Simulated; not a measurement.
# Sr2, r2SCAN: a self-consistent calculation at fixed positions

Program: an electronic-structure code (development build), plane waves with its own PAW datasets. The cell is a known structure type with other elements put in, at an estimated volume. It was generated, and needn't be a real material.

## Input

Lengths are in Å, energies in eV and positions fractional. Keys for the starting density, mixing and convergence are left out.

```yaml
crystal:
  lattice:
    - [1.909392, 3.307162, 0.0]
    - [-1.909392, 3.307162, 0.0]
    - [0.0, 0.0, 6.053306]
  atoms:
    - { symbol: Sr, position: [0.3333, 0.3334, 0.25] }
    - { symbol: Sr, position: [0.6666, 0.6667, 0.75] }
kpoints:
  mp_grid: { grid: [5, 5, 3], shift: [0.0, 0.0, 0.0] }
magnetization:
  spin_polarized: false
scf:
  occupations: { method: fermi_dirac }
  lower_state_search: "off"
hamiltonian:
  pseudopotentials: { kind: paw }
  xc: r2scan
basis:
  ecutwfc: 500
```

## Result

- Free energy: -7109.5086 eV per cell, -3554.7543 eV per atom (its zero depends on the PAW datasets)
- Energy extrapolated to zero smearing: -7109.4785 eV per cell
- Valence electrons: 20
- k-points at the start of the run: 18
- Spin: not polarised

Electrons near each atom are the smooth valence density's integral over a sphere (radii in Å: Sr 1.40). The spheres may overlap, only waves up to 11 Å⁻¹ are summed, and the values aren't ionic charges.

| Atom | Electrons |
|---|---|
| Sr 1 | 8.09 |
| Sr 2 | 8.09 |

Long-wave Fourier components of the smooth valence density, as its integral over the cell times exp(-iG·r), in electrons:

| h k l | d, Å | Re | Im |
|---|---|---|---|
| 0 1 0 | 3.307 | -4.95 | 0.00 |
| 1 0 0 | 3.307 | -4.95 | 0.00 |
| 1 1 0 | 3.307 | -4.95 | 0.00 |
| 0 0 2 | 3.027 | -9.19 | 0.00 |
| 0 1 1 | 2.902 | -7.67 | 0.00 |
| 0 1 -1 | 2.902 | 7.67 | 0.00 |
| 1 0 1 | 2.902 | -7.67 | 0.00 |
| 1 0 -1 | 2.902 | 7.67 | 0.00 |
| 1 1 1 | 2.902 | 7.67 | 0.00 |
| 1 1 -1 | 2.902 | -7.67 | 0.00 |
| 0 1 2 | 2.233 | 3.03 | 0.00 |
| 0 1 -2 | 2.233 | 3.03 | 0.00 |
| 1 0 2 | 2.233 | 3.03 | 0.00 |
| 1 0 -2 | 2.233 | 3.03 | 0.00 |

This state isn't known to be the ground state.
